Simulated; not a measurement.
# NiSbDy, LDA +U with spin-orbit coupling: a self-consistent calculation at fixed positions

Program: an electronic-structure code (development build), plane waves with its own PAW datasets. The cell is a known structure type with other elements put in, at an estimated volume. It was generated, and needn't be a real material.

## Input

Lengths are in Å, energies in eV and positions fractional. Keys for the starting density, mixing and convergence are left out.

```yaml
crystal:
  lattice:
    - [0.0, 3.164833, 3.164833]
    - [3.164833, 0.0, 3.164833]
    - [3.164833, 3.164833, 0.0]
  atoms:
    - { symbol: Ni, position: [0.25, 0.25, 0.25] }
    - { symbol: Sb, position: [0.0, 0.0, 0.0] }
    - { symbol: Dy, position: [0.5, 0.5, 0.5] }
kpoints:
  mp_grid: { grid: [5, 5, 5], shift: [0.0, 0.0, 0.0] }
magnetization:
  noncollinear: true
  spin_orbit: true
scf:
  occupations: { method: fermi_dirac }
hamiltonian:
  pseudopotentials: { kind: paw_fr }
  xc: lda
  hubbard:
    projectors: all-electron-ortho-atomic
    sites: [{ species: Dy, l: f, u_eff: 7.05 }]
basis:
  ecutwfc: 420
```

## Result

- Free energy: -22512.3794 eV per cell, -7504.1265 eV per atom (its zero depends on the PAW datasets)
- Energy extrapolated to zero smearing: -22512.3251 eV per cell
- Valence electrons: 53
- k-points at the start of the run: 63 (the crystal's symmetry wasn't imposed)
- Spin: spinor wavefunctions, with every site's spin moment under 0.01 μB

Electrons near each atom are the smooth valence density's integral over a sphere (radii in Å: Ni 1.38, Sb 1.40, Dy 1.40). The spheres may overlap, only waves up to 11 Å⁻¹ are summed, and the values aren't ionic charges.

| Atom | Electrons |
|---|---|
| Ni 1 | 17.72 |
| Sb 2 | 13.29 |
| Dy 3 | 18.15 |

Eigenvalues of the Hubbard occupation matrices (spin and orbital together):

- Dy 3 4f: 0.00 0.00 0.00 0.00 0.96 0.96 0.98 0.98 0.99 0.99 0.99 0.99 1.00 1.00

Long-wave Fourier components of the smooth valence density, as its integral over the cell times exp(-iG·r), in electrons:

| h k l | d, Å | Re | Im |
|---|---|---|---|
| 0 0 1 | 3.654 | -4.14 | -14.8 |
| 0 1 0 | 3.654 | -4.14 | -14.8 |
| 1 0 0 | 3.654 | -4.14 | -14.8 |
| 1 1 1 | 3.654 | -4.14 | 14.8 |
| 0 1 1 | 3.165 | 8.54 | 0.00 |
| 1 0 1 | 3.165 | 8.53 | 0.00 |
| 1 1 0 | 3.165 | 8.54 | 0.00 |
| 1 2 1 | 2.238 | 28.0 | 0.00 |
| 2 1 1 | 2.238 | 28.0 | 0.00 |
| 0 1 -1 | 2.238 | 28.0 | 0.00 |
| 1 0 -1 | 2.238 | 28.0 | 0.00 |
| 1 1 2 | 2.238 | 28.0 | 0.00 |
| 1 -1 0 | 2.238 | 28.0 | 0.00 |
| 1 1 -1 | 1.909 | -2.75 | -10.0 |

A later search on this cell and these settings reached a state 1188 meV per atom lower, so the state above isn't the ground state. An open f shell has many self-consistent states, and a run often ends in a higher one.
